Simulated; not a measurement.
# ClKO6Li6, PBE: a self-consistent calculation at fixed positions

Program: an electronic-structure code (development build), plane waves with its own PAW datasets. The cell is a slab in vacuum. It was generated, and needn't be a real material.

## Input

Lengths are in Å, energies in eV and positions fractional. Keys for the starting density, mixing and convergence are left out.

```yaml
crystal:
  lattice:
    - [5.267865, 0.0, 0.0]
    - [0.955553, 5.167577, 0.0]
    - [0.0, 0.0, 19.63482239]
  atoms:
    - { symbol: Cl, position: [0.212651, 0.789221, 0.62046217] }
    - { symbol: K, position: [0.590434, 0.395007, 0.48916064] }
    - { symbol: O, position: [0.143378, 0.270559, 0.42977793] }
    - { symbol: O, position: [0.897669, 0.07654, 0.58533959] }
    - { symbol: O, position: [0.759267, 0.860181, 0.4284843] }
    - { symbol: O, position: [0.08435, 0.563376, 0.54177847] }
    - { symbol: O, position: [0.440184, 0.932901, 0.54200037] }
    - { symbol: O, position: [0.295218, 0.708491, 0.37953783] }
    - { symbol: Li, position: [0.862764, 0.460733, 0.61584337] }
    - { symbol: Li, position: [0.421044, 0.938896, 0.44636542] }
    - { symbol: Li, position: [0.122662, 0.218291, 0.52863459] }
    - { symbol: Li, position: [0.571844, 0.104895, 0.61301143] }
    - { symbol: Li, position: [0.801986, 0.826696, 0.52949744] }
    - { symbol: Li, position: [0.07517, 0.582215, 0.44580971] }
kpoints:
  mp_grid: { grid: [4, 4, 1], shift: [0.0, 0.5, 0.0] }
magnetization:
  spin_polarized: false
scf:
  occupations: { method: fermi_dirac }
hamiltonian:
  pseudopotentials: { kind: paw }
  xc: pbe
basis:
  ecutwfc: 420
```

## Result

- Free energy: -7243.4813 eV per cell, -517.3915 eV per atom (its zero depends on the PAW datasets)
- Energy extrapolated to zero smearing: -7243.2456 eV per cell
- Valence electrons: 70
- k-points at the start of the run: 8
- Spin: not polarised

Electrons near each atom are the smooth valence density's integral over a sphere (radii in Å: Cl 1.28, K 1.40, O 0.95, Li 1.40). The spheres may overlap, only waves up to 11 Å⁻¹ are summed, and the values aren't ionic charges.

| Atom | Electrons |
|---|---|
| Cl 1 | 6.10 |
| K 2 | 7.89 |
| O 3 | 5.41 |
| O 4 | 5.62 |
| O 5 | 5.37 |
| O 6 | 5.57 |
| O 7 | 5.55 |
| O 8 | 5.23 |
| Li 9 | 2.85 |
| Li 10 | 4.00 |
| Li 11 | 4.13 |
| Li 12 | 3.64 |
| Li 13 | 4.28 |
| Li 14 | 4.63 |

Long-wave Fourier components of the smooth valence density, as its integral over the cell times exp(-iG·r), in electrons:

| h k l | d, Å | Re | Im |
|---|---|---|---|
| 0 0 1 | 19.635 | -61.4 | 3.75 |
| 0 0 2 | 9.817 | 39.7 | -5.31 |
| 0 0 3 | 6.545 | -14.8 | 4.17 |
| 1 0 0 | 5.180 | 3.70 | -6.01 |
| 0 1 0 | 5.168 | 3.52 | 6.78 |
| 1 0 1 | 5.009 | -5.05 | 7.02 |
| 1 0 -1 | 5.009 | -0.63 | 1.03 |
| 0 1 1 | 4.997 | -1.28 | -0.90 |
| 0 1 -1 | 4.997 | -3.97 | -8.04 |
| 0 0 4 | 4.909 | -3.74 | -1.66 |
| 1 0 2 | 4.581 | 3.88 | -4.07 |
| 1 0 -2 | 4.581 | -2.77 | 5.02 |
| 0 1 2 | 4.573 | -1.71 | -6.40 |
| 0 1 -2 | 4.573 | 2.15 | 4.74 |

This state isn't known to be the ground state.
